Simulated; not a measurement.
# S8Tl4, PBEsol: a self-consistent calculation at fixed positions

Program: an electronic-structure code (development build), plane waves with its own PAW datasets. The cell is a known structure type with other elements put in, then strained and with its atoms displaced. It was generated, and needn't be a real material.

## Input

Lengths are in Å, energies in eV and positions fractional. Keys for the starting density, mixing and convergence are left out.

```yaml
crystal:
  lattice:
    - [7.160384, 0.100349, -0.125084]
    - [-3.319717, 5.759107, 0.302161]
    - [-0.378133, -1.840419, 6.467072]
  atoms:
    - { symbol: S, position: [0.380245, 0.476566, 0.209192] }
    - { symbol: S, position: [0.644407, 0.535605, 0.797154] }
    - { symbol: Tl, position: [0.272025, 0.315449, 0.486337] }
    - { symbol: Tl, position: [0.690913, 0.681139, 0.498947] }
    - { symbol: S, position: [0.355737, 0.962126, 0.234396] }
    - { symbol: S, position: [0.639238, 0.996436, 0.782221] }
    - { symbol: S, position: [0.137128, 0.970671, 0.71414] }
    - { symbol: S, position: [0.883119, 0.012946, 0.292317] }
    - { symbol: S, position: [0.123581, 0.481749, 0.690568] }
    - { symbol: S, position: [0.870779, 0.503379, 0.298029] }
    - { symbol: Tl, position: [0.292984, 0.728377, 0.501847] }
    - { symbol: Tl, position: [0.718349, 0.251576, 0.496626] }
kpoints:
  mp_grid: { grid: [3, 3, 3], shift: [0.5, 0.5, 0.5] }
magnetization:
  spin_polarized: false
scf:
  occupations: { method: fermi_dirac, width: 0.1247 }
  lower_state_search: "off"
hamiltonian:
  pseudopotentials: { kind: paw }
  xc: pbesol
basis:
  ecutwfc: 420
```

## Result

- Free energy: -52251.7146 eV per cell, -4354.3096 eV per atom (its zero depends on the PAW datasets)
- Energy extrapolated to zero smearing: -52251.4162 eV per cell
- Valence electrons: 100
- k-points at the start of the run: 14
- Spin: not polarised

Electrons near each atom are the smooth valence density's integral over a sphere (radii in Å: S 1.32, Tl 1.40). The spheres may overlap, only waves up to 11 Å⁻¹ are summed, and the values aren't ionic charges.

| Atom | Electrons |
|---|---|
| S 1 | 5.34 |
| S 2 | 5.17 |
| Tl 3 | 11.75 |
| Tl 4 | 11.64 |
| S 5 | 5.12 |
| S 6 | 5.08 |
| S 7 | 5.03 |
| S 8 | 5.15 |
| S 9 | 5.64 |
| S 10 | 5.43 |
| Tl 11 | 11.75 |
| Tl 12 | 11.57 |

Long-wave Fourier components of the smooth valence density, as its integral over the cell times exp(-iG·r), in electrons:

| h k l | d, Å | Re | Im |
|---|---|---|---|
| 0 0 1 | 6.531 | -45.6 | -1.34 |
| 1 0 0 | 6.149 | -9.49 | -0.35 |
| 1 -1 0 | 5.924 | 1.05 | 4.20 |
| 0 1 0 | 5.651 | -10.1 | 1.44 |
| 1 0 -1 | 4.950 | 4.94 | 0.84 |
| 0 1 -1 | 4.870 | 11.5 | -0.16 |
| 1 -1 1 | 4.544 | 0.63 | -4.50 |
| 1 -1 -1 | 4.247 | 1.22 | -2.93 |
| 1 0 1 | 4.118 | 2.24 | 1.22 |
| 0 1 1 | 3.853 | 6.18 | 0.90 |
| 2 -1 0 | 3.567 | 5.17 | -1.12 |
| 1 1 0 | 3.390 | 3.51 | -2.32 |
| 1 1 -1 | 3.356 | -2.66 | 2.03 |
| 1 -2 0 | 3.276 | -6.15 | -1.32 |

This state isn't known to be the ground state.
